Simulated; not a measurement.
# C4SAlOH11, r2SCAN: a self-consistent calculation at fixed positions

Program: an electronic-structure code (development build), plane waves with its own PAW datasets. The system is an isolated atom, molecule or cluster in a periodic box.

## Input

Lengths are in Å, energies in eV and positions fractional. Keys for the starting density, mixing and convergence are left out.

```yaml
crystal:
  lattice:
    - [13.894862, 0.0, 0.0]
    - [0.0, 12.810187, 0.0]
    - [0.0, 0.0, 13.777065]
  atoms:
    - { symbol: C, position: [0.59851388, 0.482640374, 0.384156696] }
    - { symbol: S, position: [0.562218477, 0.388373498, 0.460094885] }
    - { symbol: C, position: [0.515695158, 0.486530982, 0.549456508] }
    - { symbol: Al, position: [0.604862067, 0.5425891, 0.615788653] }
    - { symbol: C, position: [0.450084413, 0.565535559, 0.503008214] }
    - { symbol: O, position: [0.449024677, 0.427385022, 0.6225965] }
    - { symbol: C, position: [0.359359474, 0.409111236, 0.580204132] }
    - { symbol: H, position: [0.638814568, 0.447181399, 0.31825261] }
    - { symbol: H, position: [0.536356245, 0.527274498, 0.347437532] }
    - { symbol: H, position: [0.644400835, 0.539648671, 0.403841115] }
    - { symbol: H, position: [0.645034504, 0.65772656, 0.603715972] }
    - { symbol: H, position: [0.684445445, 0.486194289, 0.68174739] }
    - { symbol: H, position: [0.494643176, 0.608427751, 0.475063686] }
    - { symbol: H, position: [0.412176096, 0.533126283, 0.455956052] }
    - { symbol: H, position: [0.410387374, 0.611510358, 0.549047662] }
    - { symbol: H, position: [0.326349234, 0.34227344, 0.625233583] }
    - { symbol: H, position: [0.315554555, 0.472685771, 0.588228378] }
    - { symbol: H, position: [0.366373629, 0.37080351, 0.517021594] }
kpoints:
  mp_grid: { grid: [1, 1, 1], shift: [0.0, 0.0, 0.0] }
magnetization:
  spin_polarized: false
scf:
  occupations: { method: fermi_dirac }
  lower_state_search: "off"
hamiltonian:
  pseudopotentials: { kind: paw }
  xc: r2scan
basis:
  ecutwfc: 500
```

## Result

- Free energy: -3191.7760 eV per cell, -177.3209 eV per atom (its zero depends on the PAW datasets)
- Energy extrapolated to zero smearing: -3191.7760 eV per cell
- Valence electrons: 42
- k-points at the start of the run: 1
- Spin: not polarised

Electrons near each atom are the smooth valence density's integral over a sphere (radii in Å: C 1.06, S 1.32, Al 1.40, O 0.95, H 0.66). The spheres may overlap, only waves up to 11 Å⁻¹ are summed, and the values aren't ionic charges.

| Atom | Electrons |
|---|---|
| C 1 | 4.66 |
| S 2 | 5.83 |
| C 3 | 4.45 |
| Al 4 | 2.89 |
| C 5 | 5.16 |
| O 6 | 5.89 |
| C 7 | 4.95 |
| H 8 | 0.79 |
| H 9 | 0.82 |
| H 10 | 0.99 |
| H 11 | 0.70 |
| H 12 | 0.69 |
| H 13 | 1.16 |
| H 14 | 1.11 |
| H 15 | 0.96 |
| H 16 | 0.82 |
| H 17 | 0.98 |
| H 18 | 1.01 |

Long-wave Fourier components of the smooth valence density, as its integral over the cell times exp(-iG·r), in electrons:

| h k l | d, Å | Re | Im |
|---|---|---|---|
| 1 0 0 | 13.895 | -33.7 | 0.47 |
| 0 0 1 | 13.777 | -34.1 | 5.69 |
| 0 1 0 | 12.810 | -35.7 | -6.42 |
| 1 0 1 | 9.783 | 32.3 | -3.04 |
| 1 0 -1 | 9.783 | 23.2 | 4.58 |
| 1 1 0 | 9.418 | 26.6 | 4.15 |
| 1 -1 0 | 9.418 | 31.0 | -5.60 |
| 0 1 1 | 9.381 | 30.4 | 0.53 |
| 0 1 -1 | 9.381 | 27.3 | 9.42 |
| 1 1 1 | 7.775 | -27.2 | -4.17 |
| 1 1 -1 | 7.775 | -17.0 | -4.37 |
| 1 -1 1 | 7.775 | -27.9 | 9.22 |
| 1 -1 -1 | 7.775 | -22.4 | -2.80 |
| 2 0 0 | 6.947 | 15.6 | -0.58 |

This state isn't known to be the ground state.
